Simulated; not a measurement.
# GeOs2Se4Zn, PBE: a self-consistent calculation at fixed positions

Program: an electronic-structure code (development build), plane waves with its own PAW datasets. The cell is a known structure type with other elements put in, then strained and with its atoms displaced. It was generated, and needn't be a real material.

## Input

Lengths are in Å, energies in eV and positions fractional. Keys for the starting density, mixing and convergence are left out.

```yaml
crystal:
  lattice:
    - [0.019042, 5.724369, -0.022182]
    - [5.748857, 0.019042, 0.05133]
    - [2.834597, 2.893032, -5.44946]
  atoms:
    - { symbol: Ge, position: [0.464322, 0.44418, 0.056065] }
    - { symbol: Os, position: [0.232841, 0.753229, 0.506444] }
    - { symbol: Os, position: [0.778758, 0.242153, 0.490867] }
    - { symbol: Se, position: [0.450079, 0.322551, 0.73904] }
    - { symbol: Se, position: [0.559521, 0.12739, 0.245557] }
    - { symbol: Se, position: [0.825717, 0.925007, 0.729575] }
    - { symbol: Se, position: [0.174536, 0.593939, 0.304353] }
    - { symbol: Zn, position: [0.995352, 0.018228, 0.042998] }
kpoints:
  mp_grid: { grid: [4, 4, 4], shift: [0.5, 0.0, 0.5] }
magnetization:
  spin_polarized: false
scf:
  occupations: { method: fermi_dirac }
  lower_state_search: "off"
hamiltonian:
  pseudopotentials: { kind: paw }
  xc: pbe
basis:
  ecutwfc: 420
```

## Result

- Free energy: -52250.0279 eV per cell, -6531.2535 eV per atom (its zero depends on the PAW datasets)
- Energy extrapolated to zero smearing: -52249.9398 eV per cell
- Valence electrons: 122
- k-points at the start of the run: 32
- Spin: not polarised

Electrons near each atom are the smooth valence density's integral over a sphere (radii in Å: Ge 1.40, Os 1.40, Se 1.40, Zn 1.40). The spheres may overlap, only waves up to 11 Å⁻¹ are summed, and the values aren't ionic charges.

| Atom | Electrons |
|---|---|
| Ge 1 | 13.62 |
| Os 2 | 15.16 |
| Os 3 | 15.63 |
| Se 4 | 15.50 |
| Se 5 | 15.73 |
| Se 6 | 15.80 |
| Se 7 | 15.82 |
| Zn 8 | 11.05 |

Long-wave Fourier components of the smooth valence density, as its integral over the cell times exp(-iG·r), in electrons:

| h k l | d, Å | Re | Im |
|---|---|---|---|
| 0 0 1 | 5.463 | -12.1 | -6.50 |
| 0 1 0 | 5.125 | 4.28 | -13.6 |
| 1 0 1 | 5.087 | -21.1 | 2.16 |
| 1 0 0 | 5.054 | -10.8 | -1.74 |
| 0 1 1 | 5.050 | 1.87 | 0.55 |
| 1 1 1 | 4.070 | -5.59 | -1.63 |
| 1 -1 0 | 4.042 | -5.71 | 0.35 |
| 1 -1 1 | 3.278 | 40.7 | 28.1 |
| 1 1 0 | 3.275 | 35.5 | 49.0 |
| 1 1 2 | 3.253 | 36.4 | -47.1 |
| 1 -1 -1 | 3.222 | 36.0 | -34.3 |
| 0 1 -1 | 3.102 | 0.61 | -13.1 |
| 1 0 2 | 3.084 | 20.3 | 1.77 |
| 1 0 -1 | 3.062 | 6.20 | -0.41 |

This state isn't known to be the ground state.
